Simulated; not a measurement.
# Rb2Cl5Pb, PBE: a self-consistent calculation at fixed positions

Program: an electronic-structure code (development build), plane waves with its own PAW datasets. The cell is a crystal's, with a point defect. It was generated, and needn't be a real material.

## Input

Lengths are in Å, energies in eV and positions fractional. Keys for the starting density, mixing and convergence are left out.

```yaml
crystal:
  lattice:
    - [-0.011174, 4.99644, 4.984047]
    - [4.957263, 0.022995, 4.949879]
    - [4.960236, 4.965244, 0.020022]
  atoms:
    - { symbol: Rb, position: [0.261291, 0.212396, 0.280029] }
    - { symbol: Rb, position: [0.783967, 0.71453, 0.730695] }
    - { symbol: Cl, position: [0.785415, 0.216317, 0.260601] }
    - { symbol: Cl, position: [0.254056, 0.749457, 0.750305] }
    - { symbol: Cl, position: [0.734954, 0.252356, 0.741023] }
    - { symbol: Cl, position: [0.282898, 0.235428, 0.72134] }
    - { symbol: Cl, position: [0.765589, 0.730207, 0.272834] }
    - { symbol: Pb, position: [0.023311, 0.984228, 0.002809] }
kpoints:
  mp_grid: { grid: [3, 3, 3], shift: [0.0, 0.5, 0.5] }
magnetization:
  spin_polarized: false
scf:
  occupations: { method: fermi_dirac }
  lower_state_search: "off"
hamiltonian:
  pseudopotentials: { kind: paw }
  xc: pbe
basis:
  ecutwfc: 420
```

## Result

- Free energy: -23848.4183 eV per cell, -2981.0523 eV per atom (its zero depends on the PAW datasets)
- Energy extrapolated to zero smearing: -23848.3748 eV per cell
- Valence electrons: 67
- k-points at the start of the run: 14
- Spin: not polarised

Electrons near each atom are the smooth valence density's integral over a sphere (radii in Å: Rb 1.40, Cl 1.28, Pb 1.40). The spheres may overlap, only waves up to 11 Å⁻¹ are summed, and the values aren't ionic charges.

| Atom | Electrons |
|---|---|
| Rb 1 | 7.45 |
| Rb 2 | 7.45 |
| Cl 3 | 6.24 |
| Cl 4 | 6.25 |
| Cl 5 | 6.18 |
| Cl 6 | 6.22 |
| Cl 7 | 6.22 |
| Pb 8 | 12.09 |

Long-wave Fourier components of the smooth valence density, as its integral over the cell times exp(-iG·r), in electrons:

| h k l | d, Å | Re | Im |
|---|---|---|---|
| 1 0 0 | 5.761 | 12.2 | 4.17 |
| 1 1 1 | 5.744 | 12.3 | 5.29 |
| 0 0 1 | 5.713 | 6.52 | 5.86 |
| 0 1 0 | 5.708 | 12.3 | -4.76 |
| 1 0 1 | 4.969 | 14.2 | -3.53 |
| 0 1 1 | 4.964 | 3.47 | -0.84 |
| 1 1 0 | 4.957 | 3.26 | -0.87 |
| 2 1 1 | 3.529 | 14.1 | -3.63 |
| 1 -1 0 | 3.515 | 13.4 | -6.42 |
| 1 0 -1 | 3.513 | 5.59 | 0.22 |
| 1 1 2 | 3.509 | 13.7 | -0.64 |
| 1 2 1 | 3.503 | 5.30 | 2.39 |
| 0 1 -1 | 3.490 | 13.6 | 4.25 |
| 2 0 1 | 3.007 | 10.0 | -6.53 |

This state isn't known to be the ground state.
